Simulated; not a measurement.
# Ta2Al2O8, PBE: a self-consistent calculation at fixed positions

Program: an electronic-structure code (development build), plane waves with its own PAW datasets. The cell is disordered. It was generated, and needn't be a real material.

## Input

Lengths are in Å, energies in eV and positions fractional. Keys for the starting density, mixing and convergence are left out.

```yaml
crystal:
  lattice:
    - [5.509567, 1.56391, -0.202255]
    - [-0.547001, 5.906725, -0.670621]
    - [-0.75952, 0.588982, 4.486077]
  atoms:
    - { symbol: Ta, position: [0.758937, 0.148683, 0.099069] }
    - { symbol: Ta, position: [0.191263, 0.376743, 0.948228] }
    - { symbol: Al, position: [0.256788, 0.810986, 0.242849] }
    - { symbol: Al, position: [0.779043, 0.661525, 0.131559] }
    - { symbol: O, position: [0.297377, 0.397457, 0.473137] }
    - { symbol: O, position: [0.526705, 0.5425, 0.761118] }
    - { symbol: O, position: [0.428999, 0.101065, 0.402228] }
    - { symbol: O, position: [0.801264, 0.524072, 0.594553] }
    - { symbol: O, position: [0.535265, 0.489943, 0.332368] }
    - { symbol: O, position: [0.71781, 0.898759, 0.54782] }
    - { symbol: O, position: [0.43257, 0.844777, 0.844915] }
    - { symbol: O, position: [0.094353, 0.772492, 0.650494] }
kpoints:
  mp_grid: { grid: [3, 3, 4], shift: [0.0, 0.0, 0.5] }
magnetization:
  spin_polarized: false
scf:
  occupations: { method: fermi_dirac }
  lower_state_search: "off"
hamiltonian:
  pseudopotentials: { kind: paw }
  xc: pbe
basis:
  ecutwfc: 420
```

## Result

- Free energy: -25453.4698 eV per cell, -2121.1225 eV per atom (its zero depends on the PAW datasets)
- Energy extrapolated to zero smearing: -25453.3109 eV per cell
- Valence electrons: 80
- k-points at the start of the run: 18
- Spin: not polarised

Electrons near each atom are the smooth valence density's integral over a sphere (radii in Å: Ta 1.40, Al 1.40, O 0.95). The spheres may overlap, only waves up to 11 Å⁻¹ are summed, and the values aren't ionic charges.

| Atom | Electrons |
|---|---|
| Ta 1 | 10.60 |
| Ta 2 | 10.67 |
| Al 3 | 1.82 |
| Al 4 | 2.00 |
| O 5 | 5.44 |
| O 6 | 5.40 |
| O 7 | 5.40 |
| O 8 | 5.40 |
| O 9 | 5.52 |
| O 10 | 5.33 |
| O 11 | 5.38 |
| O 12 | 5.36 |

Long-wave Fourier components of the smooth valence density, as its integral over the cell times exp(-iG·r), in electrons:

| h k l | d, Å | Re | Im |
|---|---|---|---|
| 0 1 0 | 5.854 | -9.43 | -3.63 |
| 1 0 0 | 5.551 | -12.4 | 0.37 |
| 0 0 1 | 4.521 | -3.82 | 5.09 |
| 1 1 0 | 4.485 | -1.47 | 8.19 |
| 1 0 -1 | 3.834 | 0.15 | -4.89 |
| 0 1 1 | 3.694 | -10.7 | -13.6 |
| 1 -1 0 | 3.687 | 2.88 | 6.70 |
| 0 1 -1 | 3.472 | 14.8 | -2.95 |
| 1 1 -1 | 3.331 | -1.40 | -0.22 |
| 1 0 1 | 3.249 | 8.70 | 0.55 |
| 1 -1 -1 | 3.096 | -6.65 | 13.0 |
| 1 1 1 | 3.054 | 9.94 | -5.75 |
| 0 2 0 | 2.927 | 8.06 | 6.77 |
| 1 2 0 | 2.824 | 3.39 | 7.96 |

This state isn't known to be the ground state.
